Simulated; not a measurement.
# Be2Se2, PBE: a self-consistent calculation at fixed positions

Program: an electronic-structure code (development build), plane waves with its own PAW datasets. The cell is strained, with displaced atoms. It was generated, and needn't be a real material.

## Input

Lengths are in Å, energies in eV and positions fractional. Keys for the starting density, mixing and convergence are left out.

```yaml
crystal:
  lattice:
    - [-2.488945, 5.080452, 2.679248]
    - [2.459968, 0.017315, 2.615642]
    - [2.432984, 2.490096, 0.044299]
  atoms:
    - { symbol: Be, position: [0.002114, 0.984301, 0.980233] }
    - { symbol: Be, position: [0.506846, 0.482332, 0.052023] }
    - { symbol: Se, position: [0.125565, 0.413278, 0.195335] }
    - { symbol: Se, position: [0.598153, 0.872386, 0.279869] }
kpoints:
  mp_grid: { grid: [3, 6, 6], shift: [0.0, 0.5, 0.0] }
magnetization:
  spin_polarized: false
scf:
  occupations: { method: fermi_dirac }
  lower_state_search: "off"
hamiltonian:
  pseudopotentials: { kind: paw }
  xc: pbe
basis:
  ecutwfc: 420
```

## Result

- Free energy: -11126.2649 eV per cell, -2781.5662 eV per atom (its zero depends on the PAW datasets)
- Energy extrapolated to zero smearing: -11126.2649 eV per cell
- Valence electrons: 36
- k-points at the start of the run: 54
- Spin: not polarised

Electrons near each atom are the smooth valence density's integral over a sphere (radii in Å: Be 1.31, Se 1.40). The spheres may overlap, only waves up to 11 Å⁻¹ are summed, and the values aren't ionic charges.

| Atom | Electrons |
|---|---|
| Be 1 | 2.25 |
| Be 2 | 2.47 |
| Se 3 | 15.35 |
| Se 4 | 15.37 |

Long-wave Fourier components of the smooth valence density, as its integral over the cell times exp(-iG·r), in electrons:

| h k l | d, Å | Re | Im |
|---|---|---|---|
| 1 0 0 | 5.904 | -1.58 | -1.84 |
| 0 1 0 | 3.100 | -1.81 | 2.23 |
| 1 0 1 | 2.992 | 3.15 | -2.03 |
| 0 1 1 | 2.979 | -2.17 | -1.78 |
| 2 0 0 | 2.952 | 4.61 | -21.1 |
| 1 1 1 | 2.928 | 0.01 | 21.5 |
| 1 -1 0 | 2.905 | -3.12 | 20.9 |
| 0 0 1 | 2.863 | 2.57 | -20.5 |
| 1 1 0 | 2.608 | -18.6 | 0.62 |
| 2 0 1 | 2.510 | -17.9 | -4.72 |
| 1 -1 -1 | 2.453 | -17.7 | -2.19 |
| 2 1 1 | 2.371 | 0.49 | -0.27 |
| 1 0 -1 | 2.296 | 4.31 | -4.45 |
| 2 -1 0 | 2.293 | 0.63 | -0.40 |

This state isn't known to be the ground state.
